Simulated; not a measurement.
# Eu4H8, PBE: a self-consistent calculation at fixed positions

Program: an electronic-structure code (development build), plane waves with its own PAW datasets. The cell is strained, with displaced atoms. It was generated, and needn't be a real material.

## Input

Lengths are in Å, energies in eV and positions fractional. Keys for the starting density, mixing and convergence are left out.

```yaml
crystal:
  lattice:
    - [6.085706, -0.052838, -0.029181]
    - [-0.032149, 3.934052, 0.050929]
    - [-0.033657, 0.096545, 7.375589]
  atoms:
    - { symbol: Eu, position: [0.262524, 0.221121, 0.377708] }
    - { symbol: Eu, position: [0.248749, 0.760854, 0.887942] }
    - { symbol: Eu, position: [0.754465, 0.251714, 0.109685] }
    - { symbol: Eu, position: [0.739497, 0.738266, 0.61264] }
    - { symbol: H, position: [0.025865, 0.240585, 0.676641] }
    - { symbol: H, position: [0.458672, 0.743909, 0.179424] }
    - { symbol: H, position: [0.517235, 0.231261, 0.827888] }
    - { symbol: H, position: [0.972263, 0.753143, 0.310645] }
    - { symbol: H, position: [0.137246, 0.243113, 0.081659] }
    - { symbol: H, position: [0.348167, 0.750306, 0.564962] }
    - { symbol: H, position: [0.626143, 0.261776, 0.428812] }
    - { symbol: H, position: [0.87133, 0.763311, 0.922059] }
kpoints:
  mp_grid: { grid: [3, 5, 3], shift: [0.5, 0.5, 0.0] }
magnetization:
  spin_polarized: false
scf:
  occupations: { method: fermi_dirac }
  lower_state_search: "off"
hamiltonian:
  pseudopotentials: { kind: paw }
  xc: pbe
basis:
  ecutwfc: 420
```

## Result

- Free energy: -35172.1789 eV per cell, -2931.0149 eV per atom (its zero depends on the PAW datasets)
- Energy extrapolated to zero smearing: -35170.5277 eV per cell
- Valence electrons: 76
- k-points at the start of the run: 23
- Spin: not polarised

Electrons near each atom are the smooth valence density's integral over a sphere (radii in Å: Eu 1.40, H 0.66). The spheres may overlap, only waves up to 11 Å⁻¹ are summed, and the values aren't ionic charges.

| Atom | Electrons |
|---|---|
| Eu 1 | 14.71 |
| Eu 2 | 14.70 |
| Eu 3 | 14.69 |
| Eu 4 | 14.69 |
| H 5 | 0.59 |
| H 6 | 0.60 |
| H 7 | 0.61 |
| H 8 | 0.60 |
| H 9 | 0.65 |
| H 10 | 0.65 |
| H 11 | 0.66 |
| H 12 | 0.65 |

Long-wave Fourier components of the smooth valence density, as its integral over the cell times exp(-iG·r), in electrons:

| h k l | d, Å | Re | Im |
|---|---|---|---|
| 0 0 1 | 7.373 | 0.85 | -0.62 |
| 1 0 0 | 6.085 | -1.50 | -0.28 |
| 1 0 -1 | 4.714 | 3.25 | -0.42 |
| 1 0 1 | 4.673 | 1.51 | -0.36 |
| 0 1 0 | 3.933 | 2.15 | 0.13 |
| 0 0 2 | 3.687 | 6.13 | 0.17 |
| 0 1 1 | 3.508 | -27.3 | -1.81 |
| 0 1 -1 | 3.433 | 26.5 | 0.48 |
| 1 -1 0 | 3.328 | -0.27 | -3.58 |
| 1 1 0 | 3.278 | 0.29 | -3.42 |
| 1 0 -2 | 3.166 | -37.8 | 2.06 |
| 1 0 2 | 3.141 | 37.0 | 0.91 |
| 1 -1 -1 | 3.065 | -26.4 | 1.80 |
| 2 0 0 | 3.042 | -36.4 | 0.85 |

This state isn't known to be the ground state.
